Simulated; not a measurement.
# Ir4Sb12, a composed functional: a self-consistent calculation at fixed positions

Program: an electronic-structure code (development build), plane waves with its own PAW datasets. The cell is strained, with displaced atoms. It was generated, and needn't be a real material.

## Input

Lengths are in Å, energies in eV and positions fractional. Keys for the starting density, mixing and convergence are left out.

```yaml
crystal:
  lattice:
    - [-4.694771, 4.459639, 4.730741]
    - [4.76044, -4.572326, 4.909096]
    - [4.701655, 4.579209, -4.843427]
  atoms:
    - { symbol: Ir, position: [0.535447, 0.479796, 0.47235] }
    - { symbol: Ir, position: [0.969242, 0.976425, 0.467414] }
    - { symbol: Ir, position: [0.491308, 0.028359, 0.02835] }
    - { symbol: Ir, position: [0.005964, 0.505312, 0.001648] }
    - { symbol: Sb, position: [0.528015, 0.17629, 0.35739] }
    - { symbol: Sb, position: [0.848263, 0.155878, 0.675324] }
    - { symbol: Sb, position: [0.465032, 0.804481, 0.646076] }
    - { symbol: Sb, position: [0.205518, 0.849773, 0.351256] }
    - { symbol: Sb, position: [0.339898, 0.507079, 0.149489] }
    - { symbol: Sb, position: [0.639368, 0.817657, 0.135546] }
    - { symbol: Sb, position: [0.669069, 0.496011, 0.849889] }
    - { symbol: Sb, position: [0.340296, 0.186193, 0.819654] }
    - { symbol: Sb, position: [0.150812, 0.355984, 0.485096] }
    - { symbol: Sb, position: [0.157315, 0.678985, 0.817811] }
    - { symbol: Sb, position: [0.868313, 0.644996, 0.486205] }
    - { symbol: Sb, position: [0.855127, 0.32779, 0.201678] }
kpoints:
  mp_grid: { grid: [3, 3, 3], shift: [0.0, 0.5, 0.0] }
magnetization:
  spin_polarized: false
scf:
  occupations: { method: fermi_dirac }
  lower_state_search: "off"
hamiltonian:
  pseudopotentials: { kind: paw }
  xc:
    exchange: { pbe: { weight: 1.0, kappa: 0.855, mu: 0.2216 } }
    correlation: pbe
basis:
  ecutwfc: 420
```

## Result

- Free energy: -125608.1878 eV per cell, -7850.5117 eV per atom (its zero depends on the PAW datasets)
- Energy extrapolated to zero smearing: -125608.1407 eV per cell
- Valence electrons: 248
- k-points at the start of the run: 14
- Spin: not polarised

Electrons near each atom are the smooth valence density's integral over a sphere (radii in Å: Ir 1.40, Sb 1.40). The spheres may overlap, only waves up to 11 Å⁻¹ are summed, and the values aren't ionic charges.

| Atom | Electrons |
|---|---|
| Ir 1 | 16.20 |
| Ir 2 | 16.13 |
| Ir 3 | 16.26 |
| Ir 4 | 16.19 |
| Sb 5 | 13.48 |
| Sb 6 | 13.13 |
| Sb 7 | 13.06 |
| Sb 8 | 13.15 |
| Sb 9 | 13.22 |
| Sb 10 | 13.25 |
| Sb 11 | 13.19 |
| Sb 12 | 13.14 |
| Sb 13 | 13.17 |
| Sb 14 | 13.17 |
| Sb 15 | 13.29 |
| Sb 16 | 13.31 |

Long-wave Fourier components of the smooth valence density, as the integral over the cell of the density times exp(-iG·r), in electrons:

| h k l | d, Å | Re | Im |
|---|---|---|---|
| 0 1 0 | 6.798 | -18.8 | -1.11 |
| 1 0 -1 | 6.705 | -21.5 | -6.62 |
| 0 1 -1 | 6.673 | -10.2 | 1.23 |
| 0 0 1 | 6.541 | -16.7 | -8.12 |
| 1 -1 0 | 6.529 | -22.3 | -4.55 |
| 1 0 0 | 6.514 | -11.5 | 0.21 |
| 1 1 -1 | 4.819 | -48.4 | -1.13 |
| 1 -1 -1 | 4.731 | -41.8 | 2.37 |
| 1 -1 1 | 4.519 | -35.1 | 6.17 |
| 0 2 -1 | 3.928 | -14.8 | -0.64 |
| 1 1 -2 | 3.894 | -16.0 | -2.45 |
| 1 -2 0 | 3.874 | -8.44 | 4.51 |
| 1 1 0 | 3.865 | -5.06 | 0.41 |
| 0 1 1 | 3.847 | -11.9 | -0.62 |

This state isn't known to be the ground state.
